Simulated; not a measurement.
# Bi2K2Se4Os, PBE: a self-consistent calculation at fixed positions

Program: an electronic-structure code (development build), plane waves with its own PAW datasets. The cell is a crystal's, with a point defect. It was generated, and needn't be a real material.

## Input

Lengths are in Å, energies in eV and positions fractional. Keys for the starting density, mixing and convergence are left out.

```yaml
crystal:
  lattice:
    - [6.364963, 3.68362, 0.003522]
    - [-2.115993, 3.673815, 0.003836]
    - [-2.119106, 1.230778, 7.650865]
  atoms:
    - { symbol: Bi, position: [0.238013, 0.296584, 0.458185] }
    - { symbol: Bi, position: [0.788228, 0.702067, 0.476741] }
    - { symbol: K, position: [0.965545, 0.00888, 0.987441] }
    - { symbol: K, position: [0.491079, 0.479019, 0.986026] }
    - { symbol: Se, position: [0.092961, 0.651445, 0.720274] }
    - { symbol: Se, position: [0.620585, 0.084335, 0.739897] }
    - { symbol: Se, position: [0.367813, 0.843823, 0.287503] }
    - { symbol: Se, position: [0.919908, 0.344294, 0.276095] }
    - { symbol: Os, position: [0.387591, 0.664491, 0.61661] }
kpoints:
  mp_grid: { grid: [3, 5, 3], shift: [0.0, 0.0, 0.5] }
magnetization:
  spin_polarized: false
scf:
  occupations: { method: fermi_dirac }
  lower_state_search: "off"
hamiltonian:
  pseudopotentials: { kind: paw }
  xc: pbe
basis:
  ecutwfc: 420
```

## Result

- Free energy: -61129.4996 eV per cell, -6792.1666 eV per atom (its zero depends on the PAW datasets)
- Energy extrapolated to zero smearing: -61129.4403 eV per cell
- Valence electrons: 128
- k-points at the start of the run: 23
- Spin: not polarised

Electrons near each atom are the smooth valence density's integral over a sphere (radii in Å: Bi 1.40, K 1.40, Se 1.40, Os 1.40). The spheres may overlap, only waves up to 11 Å⁻¹ are summed, and the values aren't ionic charges.

| Atom | Electrons |
|---|---|
| Bi 1 | 13.13 |
| Bi 2 | 12.70 |
| K 3 | 7.91 |
| K 4 | 7.93 |
| Se 5 | 15.16 |
| Se 6 | 15.00 |
| Se 7 | 15.15 |
| Se 8 | 15.12 |
| Os 9 | 15.06 |

Long-wave Fourier components of the smooth valence density, as its integral over the cell times exp(-iG·r), in electrons:

| h k l | d, Å | Re | Im |
|---|---|---|---|
| 0 0 1 | 7.649 | -30.6 | 6.12 |
| 1 0 0 | 7.263 | -2.49 | -10.3 |
| 1 0 -1 | 5.737 | 3.62 | 19.2 |
| 1 0 1 | 4.896 | 1.19 | 0.72 |
| 0 1 1 | 4.088 | -1.04 | -10.0 |
| 0 1 0 | 4.084 | -8.21 | 12.8 |
| 0 0 2 | 3.825 | -16.2 | 2.12 |
| 2 0 0 | 3.631 | 6.17 | 15.7 |
| 1 1 0 | 3.629 | 1.28 | -0.03 |
| 1 0 -2 | 3.628 | 2.56 | -4.88 |
| 1 -1 -1 | 3.624 | 2.08 | -1.63 |
| 1 1 1 | 3.503 | -22.5 | 10.6 |
| 2 0 -1 | 3.501 | -12.5 | -14.7 |
| 1 -1 0 | 3.494 | -19.4 | 15.7 |

This state isn't known to be the ground state.
